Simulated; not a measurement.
# C2PtRb2, a composed functional: a self-consistent calculation at fixed positions

Program: an electronic-structure code (development build), plane waves with its own PAW datasets. The cell is a slab in vacuum. It was generated, and needn't be a real material.

## Input

Lengths are in Å, energies in eV and positions fractional. Keys for the starting density, mixing and convergence are left out.

```yaml
crystal:
  lattice:
    - [5.480518, 0.0, 0.0]
    - [-0.242481, 5.261141, 0.0]
    - [0.0, 0.0, 20.36265386]
  atoms:
    - { symbol: C, position: [0.915918, 0.368693, 0.41743086] }
    - { symbol: C, position: [0.913697, 0.619588, 0.42364012] }
    - { symbol: Pt, position: [0.902461, 0.005686, 0.42141042] }
    - { symbol: Rb, position: [0.40703, 0.270347, 0.50287925] }
    - { symbol: Rb, position: [0.930702, 0.713848, 0.58256915] }
kpoints:
  mp_grid: { grid: [4, 4, 1], shift: [0.0, 0.0, 0.0] }
magnetization:
  spin_polarized: false
scf:
  occupations: { method: fermi_dirac }
  lower_state_search: "off"
hamiltonian:
  pseudopotentials: { kind: paw }
  xc: { exchange: pbe, correlation: lyp }
efield:
  axis: 3
  dipole_correction: true
basis:
  ecutwfc: 420
```

## Result

- Free energy: -19543.3293 eV per cell, -3908.6659 eV per atom (its zero depends on the PAW datasets)
- Energy extrapolated to zero smearing: -19543.2767 eV per cell
- Valence electrons: 44
- k-points at the start of the run: 10
- Spin: not polarised

Electrons near each atom are the smooth valence density's integral over a sphere (radii in Å: C 1.06, Pt 1.40, Rb 1.40). The spheres may overlap, only waves up to 11 Å⁻¹ are summed, and the values aren't ionic charges.

| Atom | Electrons |
|---|---|
| C 1 | 4.19 |
| C 2 | 4.07 |
| Pt 3 | 17.10 |
| Rb 4 | 7.44 |
| Rb 5 | 7.42 |

Long-wave Fourier components of the smooth valence density, as its integral over the cell times exp(-iG·r), in electrons:

| h k l | d, Å | Re | Im |
|---|---|---|---|
| 0 0 1 | 20.363 | -39.0 | -7.85 |
| 0 0 2 | 10.181 | 25.9 | 13.6 |
| 0 0 3 | 6.788 | -9.48 | -15.7 |
| 1 0 0 | 5.475 | 18.9 | 11.5 |
| 1 0 1 | 5.287 | -11.3 | -15.3 |
| 1 0 -1 | 5.287 | -20.2 | -3.72 |
| 0 1 0 | 5.261 | 8.10 | -0.87 |
| 0 1 1 | 5.094 | -10.4 | -4.01 |
| 0 1 -1 | 5.094 | -3.61 | 7.12 |
| 0 0 4 | 5.091 | -5.11 | 13.7 |
| 1 0 2 | 4.822 | -0.25 | 14.4 |
| 1 0 -2 | 4.822 | 15.1 | -5.58 |
| 0 1 2 | 4.674 | 9.70 | 6.16 |
| 0 1 -2 | 4.674 | -1.49 | -12.8 |

This state isn't known to be the ground state.
